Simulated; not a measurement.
# InSb, r2SCAN with spin-orbit coupling: a self-consistent calculation at fixed positions

Program: an electronic-structure code (development build), plane waves with its own PAW datasets. The cell is a known structure type with other elements put in, at an estimated volume. It was generated, and needn't be a real material.

## Input

Lengths are in Å, energies in eV and positions fractional. Keys for the starting density, mixing and convergence are left out.

```yaml
crystal:
  lattice:
    - [0.0, 3.031183, 3.031183]
    - [3.031183, 0.0, 3.031183]
    - [3.031183, 3.031183, 0.0]
  atoms:
    - { symbol: In, position: [0.0, 0.0, 0.0] }
    - { symbol: Sb, position: [0.5, 0.5, 0.5] }
kpoints:
  mp_grid: { grid: [5, 5, 5], shift: [0.0, 0.0, 0.0] }
magnetization:
  noncollinear: true
  spin_orbit: true
scf:
  occupations: { method: methfessel_paxton, width: 0.0324 }
hamiltonian:
  pseudopotentials: { kind: paw_fr }
  xc: r2scan
basis:
  ecutwfc: 500
```

## Result

- Free energy: -12090.5839 eV per cell, -6045.2920 eV per atom (its zero depends on the PAW datasets)
- Energy extrapolated to zero smearing: -12090.5837 eV per cell
- Valence electrons: 28
- k-points at the start of the run: 10
- Spin: spinor wavefunctions, with every site's spin moment under 0.01 μB

Electrons near each atom are the smooth valence density's integral over a sphere (radii in Å: In 1.40, Sb 1.40). The spheres may overlap, only waves up to 11 Å⁻¹ are summed, and the values aren't ionic charges.

| Atom | Electrons |
|---|---|
| In 1 | 11.39 |
| Sb 2 | 13.13 |

Long-wave Fourier components of the smooth valence density, as its integral over the cell times exp(-iG·r), in electrons:

| h k l | d, Å | Re | Im |
|---|---|---|---|
| 0 0 1 | 3.500 | -1.49 | 0.00 |
| 0 1 0 | 3.500 | -1.49 | 0.00 |
| 1 0 0 | 3.500 | -1.49 | 0.00 |
| 1 1 1 | 3.500 | -1.49 | 0.00 |
| 0 1 1 | 3.031 | 16.5 | 0.00 |
| 1 0 1 | 3.031 | 16.5 | 0.00 |
| 1 1 0 | 3.031 | 16.5 | 0.00 |
| 0 1 -1 | 2.143 | 11.5 | 0.00 |
| 1 0 -1 | 2.143 | 11.5 | 0.00 |
| 1 1 2 | 2.143 | 11.5 | 0.00 |
| 1 2 1 | 2.143 | 11.5 | 0.00 |
| 1 -1 0 | 2.143 | 11.5 | 0.00 |
| 2 1 1 | 2.143 | 11.5 | 0.00 |
| 0 1 2 | 1.828 | -1.05 | 0.00 |

This state isn't known to be the ground state.
